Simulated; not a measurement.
# HfSnNi, a composed functional: a self-consistent calculation at fixed positions

Program: an electronic-structure code (development build), plane waves with its own PAW datasets. The cell matches entry 1522918 of the Crystallography Open Database, at 1.042 times its volume per atom.

## Input

Lengths are in Å, energies in eV and positions fractional. Keys for the starting density, mixing and convergence are left out.

```yaml
crystal:
  lattice:
    - [0.0, 3.083797, 3.083797]
    - [3.083797, 0.0, 3.083797]
    - [3.083797, 3.083797, 0.0]
  atoms:
    - { symbol: Hf, position: [0.25, 0.25, 0.25] }
    - { symbol: Sn, position: [0.0, 0.0, 0.0] }
    - { symbol: Ni, position: [0.5, 0.5, 0.5] }
kpoints:
  mp_grid: { grid: [5, 5, 5], shift: [0.0, 0.0, 0.0] }
magnetization:
  spin_polarized: false
scf:
  occupations: { method: methfessel_paxton, width: 0.155 }
  lower_state_search: "off"
hamiltonian:
  pseudopotentials: { kind: paw }
  xc: { exchange: { rpw86: 0.43, rpbe: 0.57 }, correlation: pbe }
basis:
  ecutwfc: 420
```

## Result

- Free energy: -27662.5050 eV per cell, -9220.8350 eV per atom (its zero depends on the PAW datasets)
- Energy extrapolated to zero smearing: -27662.5052 eV per cell
- Valence electrons: 58
- k-points at the start of the run: 10
- Spin: not polarised

Electrons near each atom are the smooth valence density's integral over a sphere (radii in Å: Hf 1.40, Sn 1.40, Ni 1.38). The spheres may overlap, only waves up to 11 Å⁻¹ are summed, and the values aren't ionic charges.

| Atom | Electrons |
|---|---|
| Hf 1 | 24.24 |
| Sn 2 | 12.66 |
| Ni 3 | 17.65 |

Long-wave Fourier components of the smooth valence density, as its integral over the cell times exp(-iG·r), in electrons:

| h k l | d, Å | Re | Im |
|---|---|---|---|
| 0 0 1 | 3.561 | -5.32 | -19.2 |
| 0 1 0 | 3.561 | -5.32 | -19.2 |
| 1 0 0 | 3.561 | -5.32 | -19.2 |
| 1 1 1 | 3.561 | -5.32 | 19.2 |
| 0 1 1 | 3.084 | 4.44 | 0.00 |
| 1 0 1 | 3.084 | 4.44 | 0.00 |
| 1 1 0 | 3.084 | 4.44 | 0.00 |
| 0 1 -1 | 2.181 | 30.4 | 0.00 |
| 1 0 -1 | 2.181 | 30.4 | 0.00 |
| 1 1 2 | 2.181 | 30.4 | 0.00 |
| 1 2 1 | 2.181 | 30.4 | 0.00 |
| 1 -1 0 | 2.181 | 30.4 | 0.00 |
| 2 1 1 | 2.181 | 30.4 | 0.00 |
| 0 1 2 | 1.860 | -5.14 | 11.0 |

This state isn't known to be the ground state.
